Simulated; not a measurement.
# Se8Lu4Cd2, BLYP: a self-consistent calculation at fixed positions

Program: an electronic-structure code (development build), plane waves with its own PAW datasets. The cell is a known structure type with other elements put in, at an estimated volume, with no exact symmetry. It was generated, and needn't be a real material.

## Input

Lengths are in Å, energies in eV and positions fractional. Keys for the starting density, mixing and convergence are left out.

```yaml
crystal:
  lattice:
    - [-0.07004486, 5.66993278, 5.59163496]
    - [5.94774497, -0.23390485, 5.75549495]
    - [5.78598289, 5.67203168, -0.07214376]
  atoms:
    - { symbol: Se, position: [0.379278, 0.351543, 0.375988] }
    - { symbol: Se, position: [0.390289, 0.822948, 0.881262] }
    - { symbol: Se, position: [0.39473, 0.398274, 0.832602] }
    - { symbol: Se, position: [0.841191, 0.331416, 0.897888] }
    - { symbol: Se, position: [0.845902, 0.386974, 0.38537] }
    - { symbol: Se, position: [0.824624, 0.893977, 0.896686] }
    - { symbol: Se, position: [0.405035, 0.813905, 0.394711] }
    - { symbol: Se, position: [0.867194, 0.900816, 0.381403] }
    - { symbol: Lu, position: [0.697064, 0.608378, 0.576917] }
    - { symbol: Lu, position: [0.115897, 0.616517, 0.629795] }
    - { symbol: Lu, position: [0.679571, 0.592833, 0.094334] }
    - { symbol: Lu, position: [0.584836, 0.128456, 0.632318] }
    - { symbol: Cd, position: [0.991534, 0.008035, 0.978137] }
    - { symbol: Cd, position: [0.212766, 0.26805, 0.238306] }
kpoints:
  mp_grid: { grid: [3, 3, 3], shift: [0.0, 0.0, 0.5] }
magnetization:
  spin_polarized: false
scf:
  occupations: { method: cold, width: 0.0132 }
  lower_state_search: "off"
hamiltonian:
  pseudopotentials: { kind: paw }
  xc: blyp
basis:
  ecutwfc: 420
```

## Result

- Free energy: -119422.9042 eV per cell, -8530.2074 eV per atom (its zero depends on the PAW datasets)
- Energy extrapolated to zero smearing: -119422.9042 eV per cell
- Valence electrons: 268
- k-points at the start of the run: 14
- Spin: not polarised

Electrons near each atom are the smooth valence density's integral over a sphere (radii in Å: Se 1.40, Lu 1.40, Cd 1.40). The spheres may overlap, only waves up to 11 Å⁻¹ are summed, and the values aren't ionic charges.

| Atom | Electrons |
|---|---|
| Se 1 | 15.14 |
| Se 2 | 15.06 |
| Se 3 | 15.12 |
| Se 4 | 15.32 |
| Se 5 | 15.37 |
| Se 6 | 15.23 |
| Se 7 | 15.07 |
| Se 8 | 15.14 |
| Lu 9 | 22.94 |
| Lu 10 | 22.72 |
| Lu 11 | 22.84 |
| Lu 12 | 22.78 |
| Cd 13 | 19.00 |
| Cd 14 | 18.73 |

Long-wave Fourier components of the smooth valence density, as its integral over the cell times exp(-iG·r), in electrons:

| h k l | d, Å | Re | Im |
|---|---|---|---|
| 0 1 0 | 6.910 | -24.8 | 8.10 |
| 0 0 1 | 6.663 | -15.1 | 16.8 |
| 1 0 0 | 6.651 | -10.6 | 33.1 |
| 1 1 1 | 6.548 | -8.97 | -12.8 |
| 0 1 1 | 5.898 | 6.15 | 1.93 |
| 1 0 1 | 5.781 | 7.65 | -2.13 |
| 1 1 0 | 5.706 | -2.66 | 0.07 |
| 1 -1 0 | 4.212 | 27.7 | -3.19 |
| 0 1 -1 | 4.146 | 33.5 | -6.93 |
| 1 2 1 | 4.131 | 32.6 | -9.86 |
| 1 0 -1 | 4.071 | 27.1 | 12.1 |
| 1 1 2 | 4.050 | 31.5 | 4.61 |
| 2 1 1 | 3.981 | 28.5 | 11.3 |
| 0 2 1 | 3.607 | 43.1 | 39.0 |

This state isn't known to be the ground state.
